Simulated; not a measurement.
# Sb4Pd2La2, PBE: a self-consistent calculation at fixed positions

Program: an electronic-structure code (development build), plane waves with its own PAW datasets. The cell is a known structure type with other elements put in, at an estimated volume. It was generated, and needn't be a real material.

## Input

Lengths are in Å, energies in eV and positions fractional. Keys for the starting density, mixing and convergence are left out.

```yaml
crystal:
  lattice:
    - [4.471846, 0.0, 0.0]
    - [0.0, 4.471846, 0.0]
    - [0.0, 0.0, 9.772897]
  atoms:
    - { symbol: Sb, position: [0.75, 0.25, 0.5] }
    - { symbol: Sb, position: [0.25, 0.75, 0.5] }
    - { symbol: Pd, position: [0.75, 0.25, 0.0] }
    - { symbol: Pd, position: [0.25, 0.75, 0.0] }
    - { symbol: La, position: [0.25, 0.25, 0.2546] }
    - { symbol: La, position: [0.75, 0.75, 0.7454] }
    - { symbol: Sb, position: [0.25, 0.25, 0.6545] }
    - { symbol: Sb, position: [0.75, 0.75, 0.3455] }
kpoints:
  mp_grid: { grid: [4, 4, 2], shift: [0.0, 0.0, 0.5] }
magnetization:
  spin_polarized: false
scf:
  occupations: { method: cold, width: 0.0536 }
  lower_state_search: "off"
hamiltonian:
  pseudopotentials: { kind: paw }
  xc: pbe
basis:
  ecutwfc: 420
```

## Result

- Free energy: -52380.2513 eV per cell, -6547.5314 eV per atom (its zero depends on the PAW datasets)
- Energy extrapolated to zero smearing: -52380.2539 eV per cell
- Valence electrons: 118
- k-points at the start of the run: 6
- Spin: not polarised

Electrons near each atom are the smooth valence density's integral over a sphere (radii in Å: Sb 1.40, Pd 1.40, La 1.40). The spheres may overlap, only waves up to 11 Å⁻¹ are summed, and the values aren't ionic charges.

| Atom | Electrons |
|---|---|
| Sb 1 | 13.56 |
| Sb 2 | 13.56 |
| Pd 3 | 16.99 |
| Pd 4 | 16.99 |
| La 5 | 8.30 |
| La 6 | 8.30 |
| Sb 7 | 13.43 |
| Sb 8 | 13.43 |

Long-wave Fourier components of the smooth valence density, as its integral over the cell times exp(-iG·r), in electrons:

| h k l | d, Å | Re | Im |
|---|---|---|---|
| 0 0 1 | 9.773 | -10.2 | 0.00 |
| 0 0 2 | 4.886 | 31.4 | 0.00 |
| 0 1 1 | 4.066 | 5.92 | 0.00 |
| 0 1 -1 | 4.066 | -5.92 | 0.00 |
| 1 0 1 | 4.066 | 5.92 | 0.00 |
| 1 0 -1 | 4.066 | -5.92 | 0.00 |
| 0 1 2 | 3.299 | -17.1 | 0.00 |
| 0 1 -2 | 3.299 | 17.1 | 0.00 |
| 1 0 2 | 3.299 | -17.1 | 0.00 |
| 1 0 -2 | 3.299 | 17.1 | 0.00 |
| 0 0 3 | 3.258 | 25.2 | 0.00 |
| 1 1 0 | 3.162 | 15.5 | 0.00 |
| 1 -1 0 | 3.162 | -15.5 | 0.00 |
| 1 1 1 | 3.009 | 15.8 | 0.00 |

This state isn't known to be the ground state.
